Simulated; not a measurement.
# TiNi3, a composed functional: a self-consistent calculation at fixed positions

Program: an electronic-structure code (development build), plane waves with its own PAW datasets. The cell is a known structure type with other elements put in, at an estimated volume. It was generated, and needn't be a real material.

## Input

Lengths are in Å, energies in eV and positions fractional. Keys for the starting density, mixing and convergence are left out.

```yaml
crystal:
  lattice:
    - [3.603457, 0.0, 0.0]
    - [0.0, 3.603457, 0.0]
    - [0.0, 0.0, 3.603457]
  atoms:
    - { symbol: Ti, position: [0.0, 0.0, 0.0] }
    - { symbol: Ni, position: [0.0, 0.5, 0.5] }
    - { symbol: Ni, position: [0.5, 0.0, 0.5] }
    - { symbol: Ni, position: [0.5, 0.5, 0.0] }
kpoints:
  mp_grid: { grid: [3, 3, 3], shift: [0, 0, 0] }
magnetization:
  spin_polarized: false
scf:
  occupations: { method: fermi_dirac }
hamiltonian:
  pseudopotentials: { kind: paw }
  xc:
    exchange: pbe
    correlation: pbe
    exx: { coeff: 0.131, omega: 0.109 }
basis:
  ecutwfc: 420
```

## Result

The hybrid ran on the mesh above. Its free energy and density were then corrected to a 5×5×5 mesh, by adding the change that a PBE run showed between the two meshes.

- Free energy: -20016.8605 eV per cell, -5004.2151 eV per atom (its zero depends on the PAW datasets)
- Valence electrons: 66
- k-points at the start of the run: 4
- Spin: not polarised

Electrons near each atom are the smooth valence density's integral over a sphere (radii in Å: Ti 1.40, Ni 1.38). The spheres may overlap, only waves up to 11 Å⁻¹ are summed, and the values aren't ionic charges.

| Atom | Electrons |
|---|---|
| Ti 1 | 11.20 |
| Ni 2 | 17.96 |
| Ni 3 | 17.96 |
| Ni 4 | 17.96 |

Long-wave Fourier components of the smooth valence density, as the integral over the cell of the density times exp(-iG·r), in electrons:

| h k l | d, Å | Re | Im |
|---|---|---|---|
| 0 0 1 | 3.603 | -6.50 | 0.00 |
| 0 1 0 | 3.603 | -6.50 | 0.00 |
| 1 0 0 | 3.603 | -6.50 | 0.00 |
| 0 1 1 | 2.548 | -6.23 | 0.00 |
| 0 1 -1 | 2.548 | -6.23 | 0.00 |
| 1 0 1 | 2.548 | -6.23 | 0.00 |
| 1 0 -1 | 2.548 | -6.23 | 0.00 |
| 1 1 0 | 2.548 | -6.23 | 0.00 |
| 1 -1 0 | 2.548 | -6.23 | 0.00 |
| 1 1 1 | 2.080 | 37.4 | 0.00 |
| 1 1 -1 | 2.080 | 37.4 | 0.00 |
| 1 -1 1 | 2.080 | 37.4 | 0.00 |
| 1 -1 -1 | 2.080 | 37.4 | 0.00 |
| 0 0 2 | 1.802 | 32.7 | 0.00 |

This state isn't known to be the ground state. Spin polarisation was switched off, and a magnetic state may lie much lower.
